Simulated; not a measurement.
# I4Zn4O16H4, r2SCAN: a self-consistent calculation at fixed positions

Program: an electronic-structure code (development build), plane waves with its own PAW datasets. The cell is a crystal's, with a point defect. It was generated, and needn't be a real material.

## Input

Lengths are in Å, energies in eV and positions fractional. Keys for the starting density, mixing and convergence are left out.

```yaml
crystal:
  lattice:
    - [4.633989, 0.138446, 6.331973]
    - [2.12235, -5.654368, 0.0216]
    - [4.667303, 0.199388, -6.353498]
  atoms:
    - { symbol: I, position: [0.076876, 0.375253, 0.722105] }
    - { symbol: I, position: [0.578582, 0.396816, 0.224377] }
    - { symbol: I, position: [0.027417, 0.5986, 0.173267] }
    - { symbol: I, position: [0.532978, 0.603726, 0.662336] }
    - { symbol: Zn, position: [0.28613, 0.002632, 0.182776] }
    - { symbol: Zn, position: [0.787703, 0.003791, 0.673425] }
    - { symbol: Zn, position: [0.02778, 0.010167, 0.413338] }
    - { symbol: Zn, position: [0.523659, 0.997694, 0.930178] }
    - { symbol: O, position: [0.030046, 0.129986, 0.682609] }
    - { symbol: O, position: [0.54081, 0.100256, 0.178599] }
    - { symbol: O, position: [0.329897, 0.866012, 0.475512] }
    - { symbol: O, position: [0.821675, 0.887268, 0.967613] }
    - { symbol: O, position: [0.304404, 0.299713, 0.734229] }
    - { symbol: O, position: [0.806092, 0.317288, 0.234974] }
    - { symbol: O, position: [0.22144, 0.667866, 0.140494] }
    - { symbol: O, position: [0.714503, 0.686215, 0.655014] }
    - { symbol: O, position: [0.076517, 0.317948, 0.493203] }
    - { symbol: O, position: [0.570334, 0.31622, 0.997418] }
    - { symbol: O, position: [0.493039, 0.672295, 0.421314] }
    - { symbol: O, position: [0.966457, 0.693999, 0.905441] }
    - { symbol: O, position: [0.03426, 0.195829, 0.173654] }
    - { symbol: H, position: [0.523524, 0.174772, 0.671671] }
    - { symbol: O, position: [0.360114, 0.817375, 0.019417] }
    - { symbol: O, position: [0.874415, 0.82941, 0.518812] }
    - { symbol: H, position: [0.450121, 0.344573, 0.568274] }
    - { symbol: H, position: [0.946544, 0.338175, 0.087602] }
    - { symbol: O, position: [0.364967, 0.665065, 0.01545] }
    - { symbol: H, position: [0.842961, 0.666097, 0.501617] }
kpoints:
  mp_grid: { grid: [3, 3, 3], shift: [0.5, 0.5, 0.5] }
magnetization:
  spin_polarized: false
scf:
  occupations: { method: fermi_dirac }
  lower_state_search: "off"
hamiltonian:
  pseudopotentials: { kind: paw }
  xc: r2scan
total_charge: 2
basis:
  ecutwfc: 500
```

## Result

- Free energy: -52525.9051 eV per cell, -1875.9252 eV per atom (its zero depends on the PAW datasets)
- Energy extrapolated to zero smearing: -52525.7662 eV per cell
- Valence electrons: 214
- k-points at the start of the run: 14
- Spin: not polarised

Electrons near each atom are the smooth valence density's integral over a sphere (radii in Å: I 1.40, Zn 1.40, O 0.95, H 0.66). The spheres may overlap, only waves up to 11 Å⁻¹ are summed, and the values aren't ionic charges.

| Atom | Electrons |
|---|---|
| I 1 | 16.60 |
| I 2 | 16.00 |
| I 3 | 15.68 |
| I 4 | 16.56 |
| Zn 5 | 11.23 |
| Zn 6 | 11.25 |
| Zn 7 | 11.25 |
| Zn 8 | 11.19 |
| O 9 | 5.95 |
| O 10 | 5.64 |
| O 11 | 5.60 |
| O 12 | 5.50 |
| O 13 | 5.84 |
| O 14 | 5.86 |
| O 15 | 5.91 |
| O 16 | 6.06 |
| O 17 | 5.69 |
| O 18 | 5.66 |
| O 19 | 5.77 |
| O 20 | 5.60 |
| O 21 | 5.84 |
| H 22 | 0.59 |
| O 23 | 7.42 |
| O 24 | 5.76 |
| H 25 | 0.57 |
| H 26 | 1.06 |
| O 27 | 7.41 |
| H 28 | 0.80 |

Long-wave Fourier components of the smooth valence density, as its integral over the cell times exp(-iG·r), in electrons:

| h k l | d, Å | Re | Im |
|---|---|---|---|
| 0 0 1 | 7.272 | 5.61 | -5.84 |
| 1 0 0 | 7.219 | 1.57 | -3.22 |
| 1 0 -1 | 6.343 | -3.90 | -8.39 |
| 0 1 0 | 5.728 | -0.32 | 4.91 |
| 1 1 0 | 5.208 | 4.30 | -8.92 |
| 0 1 1 | 5.192 | -3.54 | 2.55 |
| 1 0 1 | 4.413 | -27.6 | -6.85 |
| 1 1 -1 | 4.271 | -5.04 | 48.5 |
| 1 -1 -1 | 4.231 | -1.23 | -51.2 |
| 1 1 1 | 4.199 | -15.0 | -6.14 |
| 0 1 -1 | 4.026 | 2.32 | 1.52 |
| 1 -1 0 | 4.001 | 3.90 | 10.4 |
| 1 0 -2 | 3.825 | -7.78 | -1.91 |
| 2 0 -1 | 3.802 | 2.34 | 8.79 |

This state isn't known to be the ground state.
